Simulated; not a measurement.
# Sb2Ag6, PBE with spin-orbit coupling: a self-consistent calculation at fixed positions

Program: an electronic-structure code (development build), plane waves with its own PAW datasets. The cell is strained, with displaced atoms. It was generated, and needn't be a real material.

## Input

Lengths are in Å, energies in eV and positions fractional. Keys for the starting density, mixing and convergence are left out.

```yaml
crystal:
  lattice:
    - [5.78608, -0.223272, -0.03003]
    - [-0.195083, 5.062391, -0.037367]
    - [-0.024205, -0.034471, 4.851098]
  atoms:
    - { symbol: Sb, position: [0.975564, 0.990326, 0.007796] }
    - { symbol: Sb, position: [0.472913, 0.982417, 0.00102] }
    - { symbol: Ag, position: [0.257487, 0.446956, 0.944936] }
    - { symbol: Ag, position: [0.749773, 0.528114, 0.049994] }
    - { symbol: Ag, position: [0.979929, 0.585804, 0.46525] }
    - { symbol: Ag, position: [0.498322, 0.632266, 0.506181] }
    - { symbol: Ag, position: [0.238526, 0.266258, 0.500926] }
    - { symbol: Ag, position: [0.748828, 0.176967, 0.517729] }
kpoints:
  mp_grid: { grid: [3, 4, 4], shift: [0.5, 0.5, 0.0] }
magnetization:
  noncollinear: true
  spin_orbit: true
scf:
  occupations: { method: fermi_dirac }
hamiltonian:
  pseudopotentials: { kind: paw_fr }
  xc: pbe
basis:
  ecutwfc: 420
```

## Result

- Free energy: -58525.5938 eV per cell, -7315.6992 eV per atom (its zero depends on the PAW datasets)
- Energy extrapolated to zero smearing: -58525.5413 eV per cell
- Valence electrons: 144
- k-points at the start of the run: 24
- Spin: spinor wavefunctions, with every site's spin moment under 0.01 μB

Electrons near each atom are the smooth valence density's integral over a sphere (radii in Å: Sb 1.40, Ag 1.40). The spheres may overlap, only waves up to 11 Å⁻¹ are summed, and the values aren't ionic charges.

| Atom | Electrons |
|---|---|
| Sb 1 | 13.22 |
| Sb 2 | 13.18 |
| Ag 3 | 18.40 |
| Ag 4 | 18.33 |
| Ag 5 | 18.53 |
| Ag 6 | 18.36 |
| Ag 7 | 18.67 |
| Ag 8 | 18.25 |

Long-wave Fourier components of the smooth valence density, as its integral over the cell times exp(-iG·r), in electrons:

| h k l | d, Å | Re | Im |
|---|---|---|---|
| 1 0 0 | 5.773 | 0.17 | 1.79 |
| 0 1 0 | 5.051 | -26.7 | -10.8 |
| 0 0 1 | 4.851 | -9.66 | -1.15 |
| 1 -1 0 | 3.955 | 7.57 | 10.5 |
| 1 0 -1 | 3.734 | -9.43 | 2.75 |
| 1 0 1 | 3.694 | 7.14 | -5.87 |
| 1 1 0 | 3.664 | -11.2 | 1.11 |
| 0 1 -1 | 3.525 | 5.86 | 6.67 |
| 0 1 1 | 3.472 | 15.7 | 10.9 |
| 1 -1 1 | 3.072 | -3.87 | -8.30 |
| 1 -1 -1 | 3.059 | 17.4 | -12.0 |
| 1 1 -1 | 2.949 | 5.75 | -5.79 |
| 1 1 1 | 2.899 | -8.10 | 0.38 |
| 2 0 0 | 2.886 | -8.43 | 8.00 |

This state isn't known to be the ground state.
